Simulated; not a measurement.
# HfTe4Cu2Cs2, a composed functional: a self-consistent calculation at fixed positions

Program: an electronic-structure code (development build), plane waves with its own PAW datasets. The cell is a known structure type with other elements put in, then strained and with its atoms displaced. It was generated, and needn't be a real material.

## Input

Lengths are in Å, energies in eV and positions fractional. Keys for the starting density, mixing and convergence are left out.

```yaml
crystal:
  lattice:
    - [6.329213, 0.048721, 0.066512]
    - [3.107845, -7.227922, -0.001968]
    - [-0.066615, -0.030281, -6.392266]
  atoms:
    - { symbol: Hf, position: [0.034186, 0.947612, 0.005752] }
    - { symbol: Te, position: [0.123419, 0.20912, 0.248822] }
    - { symbol: Te, position: [0.828884, 0.787418, 0.253398] }
    - { symbol: Te, position: [0.34872, 0.787531, 0.780074] }
    - { symbol: Te, position: [0.675435, 0.220103, 0.770981] }
    - { symbol: Cu, position: [0.986158, 0.990862, 0.511177] }
    - { symbol: Cu, position: [0.484897, 0.983031, 0.988235] }
    - { symbol: Cs, position: [0.522913, 0.480883, 0.314624] }
    - { symbol: Cs, position: [0.009252, 0.507846, 0.759663] }
kpoints:
  mp_grid: { grid: [2, 2, 2], shift: [0, 0, 0] }
magnetization:
  spin_polarized: false
scf:
  occupations: { method: fermi_dirac, width: 0.0115 }
hamiltonian:
  pseudopotentials: { kind: paw }
  xc:
    exchange: pbe
    correlation: pbe
    exx: { coeff: 0.315, omega: 0.153 }
basis:
  ecutwfc: 420
```

## Result

The hybrid ran on the mesh above. Its free energy and density were then corrected to a 3×3×3 mesh, by adding the change that a PBE run showed between the two meshes.

- Free energy: -68272.5012 eV per cell, -7585.8335 eV per atom (its zero depends on the PAW datasets)
- Valence electrons: 146
- k-points at the start of the run: 8
- Spin: not polarised

Electrons near each atom are the smooth valence density's integral over a sphere (radii in Å: Hf 1.40, Te 1.40, Cu 1.40, Cs 1.40). The spheres may overlap, only waves up to 11 Å⁻¹ are summed, and the values aren't ionic charges.

| Atom | Electrons |
|---|---|
| Hf 1 | 24.10 |
| Te 2 | 14.18 |
| Te 3 | 14.26 |
| Te 4 | 14.46 |
| Te 5 | 14.19 |
| Cu 6 | 18.35 |
| Cu 7 | 18.46 |
| Cs 8 | 6.72 |
| Cs 9 | 6.71 |

Long-wave Fourier components of the smooth valence density, as its integral over the cell times exp(-iG·r), in electrons:

| h k l | d, Å | Re | Im |
|---|---|---|---|
| 0 1 0 | 7.251 | 57.3 | 9.96 |
| 0 0 1 | 6.391 | 25.3 | 1.84 |
| 1 0 0 | 5.833 | 24.5 | -0.88 |
| 1 1 0 | 5.767 | 25.6 | -2.59 |
| 0 1 1 | 4.817 | 22.5 | 8.75 |
| 0 1 -1 | 4.772 | 23.4 | 8.08 |
| 1 0 -1 | 4.358 | -14.2 | 9.49 |
| 1 1 -1 | 4.314 | -9.90 | -26.2 |
| 1 0 1 | 4.260 | -10.3 | -26.3 |
| 1 1 1 | 4.250 | -12.4 | 17.6 |
| 1 -1 0 | 3.870 | 16.0 | -6.79 |
| 1 2 0 | 3.813 | 16.4 | -0.09 |
| 0 2 0 | 3.626 | 15.2 | 18.0 |
| 1 -1 -1 | 3.341 | -20.0 | 36.5 |

This state isn't known to be the ground state.
